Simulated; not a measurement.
# H8V2, r2SCAN: a self-consistent calculation at fixed positions

Program: an electronic-structure code (development build), plane waves with its own PAW datasets. The cell is a known structure type with other elements put in, at an estimated volume. It was generated, and needn't be a real material.

## Input

Lengths are in Å, energies in eV and positions fractional. Keys for the starting density, mixing and convergence are left out.

```yaml
crystal:
  lattice:
    - [2.396662, 0.0, -4.109376]
    - [0.0, 4.606155, 0.0]
    - [2.397481, 0.0, 4.109376]
  atoms:
    - { symbol: H, position: [0.6614, 0.4142, 0.3519] }
    - { symbol: H, position: [0.8386, 0.9142, 0.6481] }
    - { symbol: H, position: [0.3386, 0.5858, 0.6481] }
    - { symbol: H, position: [0.1614, 0.0858, 0.3519] }
    - { symbol: V, position: [0.0, 0.0, 0.0] }
    - { symbol: V, position: [0.5, 0.5, 0.0] }
    - { symbol: H, position: [0.1693, 0.2976, 0.9255] }
    - { symbol: H, position: [0.3307, 0.7976, 0.0745] }
    - { symbol: H, position: [0.8307, 0.7024, 0.0745] }
    - { symbol: H, position: [0.6693, 0.2024, 0.9255] }
kpoints:
  mp_grid: { grid: [4, 4, 4], shift: [0.0, 0.0, 0.0] }
magnetization:
  spin_polarized: false
scf:
  occupations: { method: fermi_dirac }
  lower_state_search: "off"
hamiltonian:
  pseudopotentials: { kind: paw }
  xc: r2scan
basis:
  ecutwfc: 500
```

## Result

- Free energy: -5952.8939 eV per cell, -595.2894 eV per atom (its zero depends on the PAW datasets)
- Energy extrapolated to zero smearing: -5952.7523 eV per cell
- Valence electrons: 34
- k-points at the start of the run: 30
- Spin: not polarised

Electrons near each atom are the smooth valence density's integral over a sphere (radii in Å: H 0.66, V 1.40). The spheres may overlap, only waves up to 11 Å⁻¹ are summed, and the values aren't ionic charges.

| Atom | Electrons |
|---|---|
| H 1 | 0.71 |
| H 2 | 0.71 |
| H 3 | 0.71 |
| H 4 | 0.71 |
| V 5 | 12.52 |
| V 6 | 12.52 |
| H 7 | 0.75 |
| H 8 | 0.75 |
| H 9 | 0.75 |
| H 10 | 0.75 |

Long-wave Fourier components of the smooth valence density, as its integral over the cell times exp(-iG·r), in electrons:

| h k l | d, Å | Re | Im |
|---|---|---|---|
| 0 0 1 | 4.141 | 20.5 | 0.00 |
| 0 1 1 | 3.080 | -0.06 | 0.00 |
| 0 1 -1 | 3.080 | 0.06 | 0.00 |
| 1 1 0 | 3.079 | 17.5 | 0.00 |
| 1 -1 0 | 3.079 | 17.5 | 0.00 |
| 1 1 -1 | 3.066 | 17.4 | 0.00 |
| 1 -1 -1 | 3.066 | 17.4 | 0.00 |
| 2 0 -1 | 2.378 | 13.7 | 0.00 |
| 0 2 0 | 2.303 | 12.3 | 0.00 |
| 1 1 1 | 2.126 | 9.86 | 0.00 |
| 1 -1 1 | 2.126 | 9.86 | 0.00 |
| 1 1 -2 | 2.114 | 10.6 | 0.00 |
| 1 -1 -2 | 2.114 | 10.6 | 0.00 |
| 2 1 -1 | 2.113 | -0.85 | 0.00 |

This state isn't known to be the ground state.
